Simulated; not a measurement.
# MgIr5CoAs4, PBE: a self-consistent calculation at fixed positions

Program: an electronic-structure code (development build), plane waves with its own PAW datasets. The cell is a crystal's, with a point defect. It was generated, and needn't be a real material.

## Input

Lengths are in Å, energies in eV and positions fractional. Keys for the starting density, mixing and convergence are left out.

```yaml
crystal:
  lattice:
    - [3.72751, 6.448574, 0.094963]
    - [-3.808191, 6.495155, 0.00652]
    - [0.043936, 0.029106, 3.649758]
  atoms:
    - { symbol: Mg, position: [0.002762, 0.999019, 0.002185] }
    - { symbol: Ir, position: [0.534254, 0.924253, 0.992068] }
    - { symbol: Ir, position: [0.921726, 0.517899, 0.997998] }
    - { symbol: Ir, position: [0.528925, 0.528632, 0.001508] }
    - { symbol: Ir, position: [0.185025, 0.625972, 0.525196] }
    - { symbol: Ir, position: [0.598398, 0.21268, 0.485639] }
    - { symbol: Co, position: [0.182407, 0.186987, 0.450562] }
    - { symbol: As, position: [0.325009, 0.348584, 0.989769] }
    - { symbol: As, position: [0.826747, 0.358723, 0.516446] }
    - { symbol: As, position: [0.378053, 0.805366, 0.480796] }
    - { symbol: As, position: [0.802791, 0.812211, 0.521107] }
kpoints:
  mp_grid: { grid: [3, 3, 5], shift: [0.0, 0.0, 0.0] }
magnetization:
  spin_polarized: false
scf:
  occupations: { method: fermi_dirac }
  lower_state_search: "off"
hamiltonian:
  pseudopotentials: { kind: paw }
  xc: pbe
basis:
  ecutwfc: 420
```

## Result

- Free energy: -86151.6250 eV per cell, -7831.9659 eV per atom (its zero depends on the PAW datasets)
- Energy extrapolated to zero smearing: -86151.5231 eV per cell
- Valence electrons: 172
- k-points at the start of the run: 23
- Spin: not polarised

Electrons near each atom are the smooth valence density's integral over a sphere (radii in Å: Mg 1.40, Ir 1.40, Co 1.39, As 1.40). The spheres may overlap, only waves up to 11 Å⁻¹ are summed, and the values aren't ionic charges.

| Atom | Electrons |
|---|---|
| Mg 1 | 8.79 |
| Ir 2 | 16.01 |
| Ir 3 | 16.04 |
| Ir 4 | 16.10 |
| Ir 5 | 16.07 |
| Ir 6 | 16.04 |
| Co 7 | 16.62 |
| As 8 | 14.50 |
| As 9 | 14.55 |
| As 10 | 14.49 |
| As 11 | 14.40 |

Long-wave Fourier components of the smooth valence density, as its integral over the cell times exp(-iG·r), in electrons:

| h k l | d, Å | Re | Im |
|---|---|---|---|
| 0 1 0 | 6.547 | -15.0 | -3.47 |
| 1 0 0 | 6.475 | -12.1 | -3.28 |
| 1 1 0 | 6.471 | -10.5 | -2.45 |
| 1 -1 0 | 3.767 | -4.44 | 2.57 |
| 1 2 0 | 3.764 | -10.7 | -2.99 |
| 2 1 0 | 3.723 | -7.29 | -6.45 |
| 0 0 1 | 3.649 | -15.8 | -0.90 |
| 0 2 0 | 3.273 | -6.10 | 12.1 |
| 2 0 0 | 3.238 | 0.41 | 6.57 |
| 2 2 0 | 3.235 | -3.03 | -0.90 |
| 1 0 1 | 3.218 | -14.6 | 3.73 |
| 0 1 -1 | 3.204 | -6.42 | 6.11 |
| 1 1 1 | 3.200 | -12.8 | 1.27 |
| 0 1 1 | 3.170 | -15.8 | -1.06 |

This state isn't known to be the ground state.
